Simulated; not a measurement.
# ThTe, r2SCAN: a self-consistent calculation at fixed positions

Program: an electronic-structure code (development build), plane waves with its own PAW datasets. The cell is a known structure type with other elements put in, at an estimated volume. It was generated, and needn't be a real material.

## Input

Lengths are in Å, energies in eV and positions fractional. Keys for the starting density, mixing and convergence are left out.

```yaml
crystal:
  lattice:
    - [0.0, 3.282661, 3.282661]
    - [3.282661, 0.0, 3.282661]
    - [3.282661, 3.282661, 0.0]
  atoms:
    - { symbol: Th, position: [0.0, 0.0, 0.0] }
    - { symbol: Te, position: [0.25, 0.25, 0.25] }
kpoints:
  mp_grid: { grid: [5, 5, 5], shift: [0.0, 0.0, 0.0] }
magnetization:
  spin_polarized: false
scf:
  occupations: { method: gaussian, width: 0.2917 }
  lower_state_search: "off"
hamiltonian:
  pseudopotentials: { kind: paw }
  xc: r2scan
basis:
  ecutwfc: 500
```

## Result

- Free energy: -20239.3919 eV per cell, -10119.6959 eV per atom (its zero depends on the PAW datasets)
- Energy extrapolated to zero smearing: -20239.3459 eV per cell
- Valence electrons: 28
- k-points at the start of the run: 10
- Spin: not polarised

Electrons near each atom are the smooth valence density's integral over a sphere (radii in Å: Th 1.40, Te 1.40). The spheres may overlap, only waves up to 11 Å⁻¹ are summed, and the values aren't ionic charges.

| Atom | Electrons |
|---|---|
| Th 1 | 8.70 |
| Te 2 | 14.57 |

Long-wave Fourier components of the smooth valence density, as its integral over the cell times exp(-iG·r), in electrons:

| h k l | d, Å | Re | Im |
|---|---|---|---|
| 0 0 1 | 3.791 | 5.62 | -11.2 |
| 0 1 0 | 3.791 | 5.62 | -11.2 |
| 1 0 0 | 3.791 | 5.62 | -11.2 |
| 1 1 1 | 3.791 | 5.62 | 11.2 |
| 0 1 1 | 3.283 | -5.75 | 0.00 |
| 1 0 1 | 3.283 | -5.75 | 0.00 |
| 1 1 0 | 3.283 | -5.75 | 0.00 |
| 0 1 -1 | 2.321 | 9.23 | 0.00 |
| 1 0 -1 | 2.321 | 9.23 | 0.00 |
| 1 1 2 | 2.321 | 9.23 | 0.00 |
| 1 2 1 | 2.321 | 9.23 | 0.00 |
| 1 -1 0 | 2.321 | 9.23 | 0.00 |
| 2 1 1 | 2.321 | 9.23 | 0.00 |
| 0 1 2 | 1.980 | 0.95 | 5.80 |

This state isn't known to be the ground state.
